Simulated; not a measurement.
# As2CdSnTe4, PBE: a self-consistent calculation at fixed positions

Program: an electronic-structure code (development build), plane waves with its own PAW datasets. The cell is a known structure type with other elements put in, then strained and with its atoms displaced. It was generated, and needn't be a real material.

## Input

Lengths are in Å, energies in eV and positions fractional. Keys for the starting density, mixing and convergence are left out.

```yaml
crystal:
  lattice:
    - [-4.215789, 4.302605, 3.619048]
    - [4.19889, -4.337875, 3.640494]
    - [4.116772, 4.238857, -3.660222]
  atoms:
    - { symbol: As, position: [0.4912, 0.9686, 0.470378] }
    - { symbol: As, position: [0.970988, 0.477366, 0.516618] }
    - { symbol: Cd, position: [0.504306, 0.496, 0.003131] }
    - { symbol: Sn, position: [0.003341, 0.010275, 0.996248] }
    - { symbol: Te, position: [0.444998, 0.436392, 0.395748] }
    - { symbol: Te, position: [0.578066, 0.941003, 0.004737] }
    - { symbol: Te, position: [0.055265, 0.055584, 0.635507] }
    - { symbol: Te, position: [0.93233, 0.561348, 0.010975] }
kpoints:
  mp_grid: { grid: [3, 4, 3], shift: [0.5, 0.0, 0.5] }
magnetization:
  spin_polarized: false
scf:
  occupations: { method: fermi_dirac }
  lower_state_search: "off"
hamiltonian:
  pseudopotentials: { kind: paw }
  xc: pbe
basis:
  ecutwfc: 420
```

## Result

- Free energy: -51908.3296 eV per cell, -6488.5412 eV per atom (its zero depends on the PAW datasets)
- Energy extrapolated to zero smearing: -51908.2325 eV per cell
- Valence electrons: 128
- k-points at the start of the run: 19
- Spin: not polarised

Electrons near each atom are the smooth valence density's integral over a sphere (radii in Å: As 1.40, Cd 1.40, Sn 1.40, Te 1.40). The spheres may overlap, only waves up to 11 Å⁻¹ are summed, and the values aren't ionic charges.

| Atom | Electrons |
|---|---|
| As 1 | 13.43 |
| As 2 | 13.44 |
| Cd 3 | 18.69 |
| Sn 4 | 12.20 |
| Te 5 | 13.95 |
| Te 6 | 13.98 |
| Te 7 | 14.03 |
| Te 8 | 13.96 |

Long-wave Fourier components of the smooth valence density, as its integral over the cell times exp(-iG·r), in electrons:

| h k l | d, Å | Re | Im |
|---|---|---|---|
| 1 -1 0 | 6.028 | 12.2 | 0.68 |
| 0 0 1 | 5.888 | 10.7 | -0.53 |
| 0 1 -1 | 5.558 | -5.59 | 0.80 |
| 1 0 0 | 5.504 | -5.79 | 4.59 |
| 1 0 -1 | 5.481 | -4.77 | -4.02 |
| 0 1 0 | 5.455 | -5.80 | -0.39 |
| 1 -1 1 | 4.270 | 16.2 | 2.71 |
| 1 -1 -1 | 4.157 | 16.9 | -3.99 |
| 1 1 -1 | 3.630 | 2.35 | 1.76 |
| 1 -2 1 | 3.400 | -3.10 | 29.4 |
| 2 -1 0 | 3.382 | -6.60 | -28.2 |
| 0 1 -2 | 3.355 | -9.78 | 17.5 |
| 2 -1 -1 | 3.348 | -5.24 | -21.3 |
| 1 -2 0 | 3.348 | -4.22 | 31.7 |

This state isn't known to be the ground state.
